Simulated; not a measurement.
# NaCl, r2SCAN: a self-consistent calculation at fixed positions

Program: an electronic-structure code (development build), plane waves with its own PAW datasets. The system is an isolated atom, molecule or cluster in a periodic box.

## Input

Lengths are in Å, energies in eV and positions fractional. Keys for the starting density, mixing and convergence are left out.

```yaml
crystal:
  lattice:
    - [9.587398, 0.0, 0.0]
    - [0.0, 14.093901, 0.0]
    - [0.0, 0.0, 12.072258]
  atoms:
    - { symbol: Na, position: [0.321248, 0.162282, 0.960199] }
    - { symbol: Cl, position: [0.2611, 0.327007, 0.037601] }
kpoints:
  mp_grid: { grid: [1, 1, 1], shift: [0.0, 0.0, 0.0] }
magnetization:
  spin_polarized: false
scf:
  occupations: { method: methfessel_paxton, width: 0.0322 }
  lower_state_search: "off"
hamiltonian:
  pseudopotentials: { kind: paw }
  xc: r2scan
basis:
  ecutwfc: 500
```

## Result

- Free energy: -2573.8717 eV per cell, -1286.9358 eV per atom (its zero depends on the PAW datasets)
- Energy extrapolated to zero smearing: -2573.8717 eV per cell
- Valence electrons: 16
- k-points at the start of the run: 1
- Spin: not polarised

Electrons near each atom are the smooth valence density's integral over a sphere (radii in Å: Na 1.40, Cl 1.28). The spheres may overlap, only waves up to 11 Å⁻¹ are summed, and the values aren't ionic charges.

| Atom | Electrons |
|---|---|
| Na 1 | 8.14 |
| Cl 2 | 6.18 |

Long-wave Fourier components of the smooth valence density, as its integral over the cell times exp(-iG·r), in electrons:

| h k l | d, Å | Re | Im |
|---|---|---|---|
| 0 1 0 | 14.094 | 0.77 | -13.6 |
| 0 0 1 | 12.072 | 15.0 | 0.27 |
| 1 0 0 | 9.587 | -3.97 | -14.4 |
| 0 1 1 | 9.169 | 1.06 | -11.0 |
| 0 1 -1 | 9.169 | 0.64 | -14.6 |
| 1 1 0 | 7.927 | -13.8 | 2.80 |
| 1 -1 0 | 7.927 | 10.7 | -3.93 |
| 1 0 1 | 7.508 | -3.60 | -14.2 |
| 1 0 -1 | 7.508 | -3.97 | -12.8 |
| 0 2 0 | 7.047 | -7.53 | -1.52 |
| 1 1 1 | 6.626 | -12.0 | 1.94 |
| 1 1 -1 | 6.626 | -14.0 | 3.18 |
| 1 -1 1 | 6.626 | 12.2 | -4.19 |
| 1 -1 -1 | 6.626 | 7.84 | -3.50 |

This state isn't known to be the ground state.
